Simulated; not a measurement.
# Sn2H8, a composed functional: a self-consistent calculation at fixed positions

Program: an electronic-structure code (development build), plane waves with its own PAW datasets. The cell is a slab in vacuum. It was generated, and needn't be a real material.

## Input

Lengths are in Å, energies in eV and positions fractional. Keys for the starting density, mixing and convergence are left out.

```yaml
crystal:
  lattice:
    - [4.530963, 0.0, 0.0]
    - [-2.332234, 4.527637, 0.0]
    - [0.0, 0.0, 23.44068407]
  atoms:
    - { symbol: Sn, position: [0.043515, 0.726848, 0.42052521] }
    - { symbol: Sn, position: [0.451798, 0.197985, 0.58098803] }
    - { symbol: H, position: [0.110931, 0.420184, 0.43814471] }
    - { symbol: H, position: [0.417984, 0.026959, 0.40249431] }
    - { symbol: H, position: [0.367645, 0.492294, 0.56632169] }
    - { symbol: H, position: [0.064028, 0.896371, 0.59920226] }
    - { symbol: H, position: [0.779839, 0.641304, 0.3626174] }
    - { symbol: H, position: [0.879565, 0.817119, 0.47709068] }
    - { symbol: H, position: [0.697785, 0.270305, 0.6373826] }
    - { symbol: H, position: [0.601276, 0.09904, 0.52564497] }
kpoints:
  mp_grid: { grid: [5, 4, 1], shift: [0.0, 0.5, 0.0] }
magnetization:
  spin_polarized: false
scf:
  occupations: { method: fermi_dirac }
  lower_state_search: "off"
hamiltonian:
  pseudopotentials: { kind: paw }
  xc: { exchange: r2scan, correlation: pbe }
efield:
  axis: 3
  dipole_correction: true
basis:
  ecutwfc: 500
```

## Result

- Free energy: -12202.3512 eV per cell, -1220.2351 eV per atom (its zero depends on the PAW datasets)
- Energy extrapolated to zero smearing: -12202.3512 eV per cell
- Valence electrons: 36
- k-points at the start of the run: 10
- Spin: not polarised

Electrons near each atom are the smooth valence density's integral over a sphere (radii in Å: Sn 1.40, H 0.66). The spheres may overlap, only waves up to 11 Å⁻¹ are summed, and the values aren't ionic charges.

| Atom | Electrons |
|---|---|
| Sn 1 | 12.52 |
| Sn 2 | 12.59 |
| H 3 | 0.64 |
| H 4 | 0.66 |
| H 5 | 0.65 |
| H 6 | 0.65 |
| H 7 | 0.66 |
| H 8 | 0.68 |
| H 9 | 0.69 |
| H 10 | 0.70 |

Long-wave Fourier components of the smooth valence density, as its integral over the cell times exp(-iG·r), in electrons:

| h k l | d, Å | Re | Im |
|---|---|---|---|
| 0 0 1 | 23.441 | -30.9 | 0.17 |
| 0 0 2 | 11.720 | 17.8 | -0.22 |
| 0 0 3 | 7.814 | -1.70 | 0.09 |
| 0 0 4 | 5.860 | -11.9 | 0.17 |
| 0 0 5 | 4.688 | 19.5 | -0.47 |
| 0 1 0 | 4.528 | 2.21 | 0.47 |
| 0 1 1 | 4.446 | 8.65 | 2.14 |
| 0 1 -1 | 4.446 | -12.7 | -3.11 |
| 0 1 2 | 4.223 | -16.4 | -3.87 |
| 0 1 -2 | 4.223 | 19.2 | 4.84 |
| 1 -1 0 | 4.076 | -4.55 | -20.5 |
| 1 0 0 | 4.028 | 0.04 | -4.88 |
| 1 -1 1 | 4.016 | 4.31 | 19.0 |
| 1 -1 -1 | 4.016 | 3.48 | 15.9 |

This state isn't known to be the ground state.
